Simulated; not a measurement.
# Tm2SO2Br, PBE: a self-consistent calculation at fixed positions

Program: an electronic-structure code (development build), plane waves with its own PAW datasets. The cell is a crystal's, with a point defect. It was generated, and needn't be a real material.

## Input

Lengths are in Å, energies in eV and positions fractional. Keys for the starting density, mixing and convergence are left out.

```yaml
crystal:
  lattice:
    - [2.083392, 3.669512, -0.019111]
    - [-2.101668, 3.680063, -0.044348]
    - [0.04398, -0.06385, 7.345463]
  atoms:
    - { symbol: Tm, position: [0.303884, 0.37341, 0.28929] }
    - { symbol: Tm, position: [0.616804, 0.701567, 0.702985] }
    - { symbol: S, position: [0.026195, 0.997042, 0.965322] }
    - { symbol: O, position: [0.318524, 0.338105, 0.64477] }
    - { symbol: O, position: [0.669604, 0.641797, 0.387567] }
    - { symbol: Br, position: [0.671383, 0.635457, 0.144984] }
kpoints:
  mp_grid: { grid: [5, 5, 3], shift: [0.0, 0.5, 0.5] }
magnetization:
  spin_polarized: false
scf:
  occupations: { method: fermi_dirac }
  lower_state_search: "off"
hamiltonian:
  pseudopotentials: { kind: paw }
  xc: pbe
basis:
  ecutwfc: 420
```

## Result

- Free energy: -30644.9988 eV per cell, -5107.4998 eV per atom (its zero depends on the PAW datasets)
- Energy extrapolated to zero smearing: -30644.6038 eV per cell
- Valence electrons: 71
- k-points at the start of the run: 38
- Spin: not polarised

Electrons near each atom are the smooth valence density's integral over a sphere (radii in Å: Tm 1.40, S 1.32, O 0.95, Br 1.40). The spheres may overlap, only waves up to 11 Å⁻¹ are summed, and the values aren't ionic charges.

| Atom | Electrons |
|---|---|
| Tm 1 | 21.02 |
| Tm 2 | 20.75 |
| S 3 | 5.25 |
| O 4 | 5.55 |
| O 5 | 5.74 |
| Br 6 | 6.83 |

Long-wave Fourier components of the smooth valence density, as its integral over the cell times exp(-iG·r), in electrons:

| h k l | d, Å | Re | Im |
|---|---|---|---|
| 0 0 1 | 7.344 | -10.4 | -2.89 |
| 1 1 0 | 3.674 | -17.5 | -4.49 |
| 0 0 2 | 3.672 | -28.0 | -3.72 |
| 0 1 0 | 3.644 | -22.2 | 6.42 |
| 1 0 0 | 3.629 | -21.5 | -2.47 |
| 1 1 -1 | 3.309 | -11.4 | -1.82 |
| 0 1 -1 | 3.289 | 28.9 | -9.26 |
| 1 1 1 | 3.264 | 29.5 | 0.45 |
| 1 0 1 | 3.256 | -7.33 | -3.32 |
| 1 0 -1 | 3.251 | 27.1 | 5.99 |
| 0 1 1 | 3.240 | -9.20 | 8.33 |
| 1 1 -2 | 2.620 | 21.2 | -4.31 |
| 0 1 -2 | 2.611 | 7.22 | -0.63 |
| 1 0 2 | 2.583 | 21.8 | 9.80 |

This state isn't known to be the ground state.
